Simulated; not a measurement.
# Tb2B3Si2, PBE: a self-consistent calculation at fixed positions

Program: an electronic-structure code (development build), plane waves with its own PAW datasets. The cell is a known structure type with other elements put in, then strained and with its atoms displaced. It was generated, and needn't be a real material.

## Input

Lengths are in Å, energies in eV and positions fractional. Keys for the starting density, mixing and convergence are left out.

```yaml
crystal:
  lattice:
    - [0.026481, 3.754881, -0.017471]
    - [4.708959, -1.844078, -0.074487]
    - [1.28594, 0.036345, -5.921067]
  atoms:
    - { symbol: Tb, position: [0.61748, 0.207685, 0.698871] }
    - { symbol: Tb, position: [0.342964, 0.75573, 0.282932] }
    - { symbol: B, position: [0.985348, 0.975237, 0.963007] }
    - { symbol: B, position: [0.360588, 0.662192, 0.841432] }
    - { symbol: B, position: [0.674046, 0.391769, 0.127208] }
    - { symbol: Si, position: [0.117004, 0.193553, 0.322176] }
    - { symbol: Si, position: [0.933255, 0.818195, 0.646725] }
kpoints:
  mp_grid: { grid: [5, 4, 3], shift: [0.0, 0.5, 0.0] }
magnetization:
  spin_polarized: true
scf:
  occupations: { method: fermi_dirac, width: 0.1399 }
hamiltonian:
  pseudopotentials: { kind: paw }
  xc: pbe
basis:
  ecutwfc: 420
```

## Result

- Free energy: -21624.6444 eV per cell, -3089.2349 eV per atom (its zero depends on the PAW datasets)
- Energy extrapolated to zero smearing: -21624.3339 eV per cell
- Valence electrons: 55
- k-points at the start of the run: 30
- Spin: collinear
- Total spin moment of the cell: about 11.9 μB

Electrons near each atom are the smooth valence density's integral over a sphere (radii in Å: Tb 1.40, B 1.15, Si 1.40). The spheres may overlap, only waves up to 11 Å⁻¹ are summed, and the values aren't ionic charges. The spin moments are the program's own, from other spheres that don't overlap.

| Atom | Electrons | Spin moment, μB |
|---|---|---|
| Tb 1 | 17.04 | 5.92 |
| Tb 2 | 16.98 | 5.93 |
| B 3 | 2.50 | -0.05 |
| B 4 | 2.46 | -0.04 |
| B 5 | 2.39 | -0.04 |
| Si 6 | 3.69 | -0.01 |
| Si 7 | 3.84 | -0.01 |

Long-wave Fourier components of the smooth valence density, as its integral over the cell times exp(-iG·r), in electrons:

| h k l | d, Å | Re | Im |
|---|---|---|---|
| 0 0 1 | 5.897 | -6.09 | 0.08 |
| 0 1 0 | 4.597 | 5.63 | 1.22 |
| 0 1 1 | 4.111 | 19.4 | 5.23 |
| 1 0 0 | 3.490 | -14.2 | -2.20 |
| 1 -1 0 | 3.462 | -18.4 | -0.66 |
| 0 1 -1 | 3.279 | -20.8 | -1.98 |
| 1 0 1 | 3.138 | -13.3 | -1.85 |
| 1 -1 -1 | 3.092 | -5.89 | 0.38 |
| 0 0 2 | 2.949 | -19.9 | -1.97 |
| 1 -1 1 | 2.889 | 15.2 | 0.95 |
| 1 0 -1 | 2.885 | 18.9 | 1.70 |
| 0 1 2 | 2.790 | -12.5 | -2.32 |
| 1 1 0 | 2.388 | 13.9 | 2.63 |
| 1 1 1 | 2.371 | -15.0 | -4.55 |

This state isn't known to be the ground state. An open f shell has many self-consistent states, and a run often ends in a higher one.
